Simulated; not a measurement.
# Si4N6Na2Ge, r2SCAN: a self-consistent calculation at fixed positions

Program: an electronic-structure code (development build), plane waves with its own PAW datasets. The cell is a crystal's, with a point defect. It was generated, and needn't be a real material.

## Input

Lengths are in Å, energies in eV and positions fractional. Keys for the starting density, mixing and convergence are left out.

```yaml
crystal:
  lattice:
    - [5.012329, 2.90561, -0.029294]
    - [4.994076, -2.874199, 0.000912]
    - [0.014623, 0.02678, -5.153203]
  atoms:
    - { symbol: Si, position: [0.023288, 0.32824, 0.012687] }
    - { symbol: Si, position: [0.972654, 0.681078, 0.514477] }
    - { symbol: Si, position: [0.683276, 0.975931, 0.002049] }
    - { symbol: Si, position: [0.334303, 0.009332, 0.50845] }
    - { symbol: "N", position: [0.077914, 0.371688, 0.635177] }
    - { symbol: "N", position: [0.915576, 0.636285, 0.119747] }
    - { symbol: "N", position: [0.630101, 0.925041, 0.619967] }
    - { symbol: "N", position: [0.370913, 0.083923, 0.127714] }
    - { symbol: "N", position: [0.199299, 0.800256, 0.521112] }
    - { symbol: "N", position: [0.806785, 0.184669, 0.022256] }
    - { symbol: Na, position: [0.358805, 0.640632, 0.007292] }
    - { symbol: Na, position: [0.671883, 0.33158, 0.531429] }
    - { symbol: Ge, position: [0.336286, 0.21512, 0.775493] }
kpoints:
  mp_grid: { grid: [4, 4, 4], shift: [0.0, 0.5, 0.5] }
magnetization:
  spin_polarized: false
scf:
  occupations: { method: fermi_dirac, width: 0.0207 }
  lower_state_search: "off"
hamiltonian:
  pseudopotentials: { kind: paw }
  xc: r2scan
basis:
  ecutwfc: 500
```

## Result

- Free energy: -12136.2639 eV per cell, -933.5588 eV per atom (its zero depends on the PAW datasets)
- Energy extrapolated to zero smearing: -12136.2628 eV per cell
- Valence electrons: 78
- k-points at the start of the run: 32
- Spin: not polarised

Electrons near each atom are the smooth valence density's integral over a sphere (radii in Å: Si 1.40, N 1.02, Na 1.40, Ge 1.40). The spheres may overlap, only waves up to 11 Å⁻¹ are summed, and the values aren't ionic charges.

| Atom | Electrons |
|---|---|
| Si 1 | 5.33 |
| Si 2 | 4.86 |
| Si 3 | 5.37 |
| Si 4 | 5.96 |
| N 5 | 5.70 |
| N 6 | 5.16 |
| N 7 | 5.35 |
| N 8 | 5.22 |
| N 9 | 5.06 |
| N 10 | 5.09 |
| Na 11 | 8.33 |
| Na 12 | 8.37 |
| Ge 13 | 16.42 |

Long-wave Fourier components of the smooth valence density, as its integral over the cell times exp(-iG·r), in electrons:

| h k l | d, Å | Re | Im |
|---|---|---|---|
| 0 0 1 | 5.153 | 2.32 | 13.5 |
| 1 0 0 | 5.018 | -7.74 | -9.31 |
| 1 1 0 | 5.003 | -8.70 | 4.31 |
| 0 1 0 | 4.991 | 1.54 | -12.1 |
| 1 0 1 | 3.617 | 5.95 | -10.6 |
| 1 1 1 | 3.600 | -4.95 | -7.93 |
| 0 1 -1 | 3.596 | -13.0 | -0.12 |
| 1 1 -1 | 3.579 | 1.65 | 10.2 |
| 0 1 1 | 3.574 | 11.3 | 3.10 |
| 1 0 -1 | 3.574 | -9.05 | 0.64 |
| 2 1 0 | 2.897 | -3.51 | 6.78 |
| 1 -1 0 | 2.890 | -7.65 | -5.74 |
| 1 2 0 | 2.881 | -9.52 | 9.07 |
| 0 0 2 | 2.576 | 11.4 | -14.4 |

This state isn't known to be the ground state.
